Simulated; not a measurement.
# F6Rb2KCr, r2SCAN: a self-consistent calculation at fixed positions

Program: an electronic-structure code (development build), plane waves with its own PAW datasets. The cell is strained, with displaced atoms. It was generated, and needn't be a real material.

## Input

Lengths are in Å, energies in eV and positions fractional. Keys for the starting density, mixing and convergence are left out.

```yaml
crystal:
  lattice:
    - [-0.072832, 4.24634, 4.238836]
    - [4.271073, -0.063592, 4.229596]
    - [4.256485, 4.222513, -0.049005]
  atoms:
    - { symbol: F, position: [0.794538, 0.213565, 0.21416] }
    - { symbol: F, position: [0.236037, 0.768651, 0.22767] }
    - { symbol: F, position: [0.224596, 0.774383, 0.772306] }
    - { symbol: F, position: [0.796959, 0.209802, 0.766643] }
    - { symbol: F, position: [0.209364, 0.227462, 0.782417] }
    - { symbol: F, position: [0.764227, 0.772398, 0.243843] }
    - { symbol: Rb, position: [0.247617, 0.26151, 0.251203] }
    - { symbol: Rb, position: [0.757636, 0.769595, 0.739676] }
    - { symbol: K, position: [0.498152, 0.515438, 0.507083] }
    - { symbol: Cr, position: [0.992633, 0.007804, 0.004786] }
kpoints:
  mp_grid: { grid: [4, 4, 4], shift: [0.0, 0.5, 0.0] }
magnetization:
  spin_polarized: true
scf:
  occupations: { method: fermi_dirac, width: 0.0361 }
hamiltonian:
  pseudopotentials: { kind: paw }
  xc: r2scan
basis:
  ecutwfc: 500
```

## Result

- Free energy: -16353.1124 eV per cell, -1635.3112 eV per atom (its zero depends on the PAW datasets)
- Energy extrapolated to zero smearing: -16353.1124 eV per cell
- Valence electrons: 83
- k-points at the start of the run: 32
- Spin: collinear
- Total spin moment of the cell: about 3.0 μB

Electrons near each atom are the smooth valence density's integral over a sphere (radii in Å: F 0.96, Rb 1.40, K 1.40, Cr 1.40). The spheres may overlap, only waves up to 11 Å⁻¹ are summed, and the values aren't ionic charges. The spin moments are the program's own, from other spheres that don't overlap.

| Atom | Electrons | Spin moment, μB |
|---|---|---|
| F 1 | 6.80 | 0.04 |
| F 2 | 6.75 | 0.01 |
| F 3 | 6.76 | 0.01 |
| F 4 | 6.78 | 0.02 |
| F 5 | 6.78 | 0.02 |
| F 6 | 6.76 | 0.01 |
| Rb 7 | 7.46 | 0.00 |
| Rb 8 | 7.47 | 0.00 |
| K 9 | 8.09 | 0.00 |
| Cr 10 | 14.49 | 2.27 |

Long-wave Fourier components of the smooth valence density, as its integral over the cell times exp(-iG·r), in electrons:

| h k l | d, Å | Re | Im |
|---|---|---|---|
| 1 0 0 | 4.976 | 12.5 | 0.15 |
| 0 1 0 | 4.962 | 11.6 | 0.41 |
| 0 0 1 | 4.940 | 9.59 | -0.04 |
| 1 1 1 | 4.865 | 10.5 | 0.58 |
| 0 1 1 | 4.299 | 19.1 | -1.87 |
| 1 0 1 | 4.265 | 19.0 | 0.63 |
| 1 1 0 | 4.258 | 19.1 | -0.98 |
| 1 -1 0 | 3.059 | 13.6 | 5.85 |
| 1 0 -1 | 3.046 | 13.2 | -1.45 |
| 0 1 -1 | 3.028 | 12.6 | -2.97 |
| 1 2 1 | 3.005 | 12.5 | -3.48 |
| 2 1 1 | 2.999 | 12.8 | -1.35 |
| 1 1 2 | 2.997 | 12.4 | -3.49 |
| 1 -1 -1 | 2.611 | 2.06 | 0.97 |

This state isn't known to be the ground state.
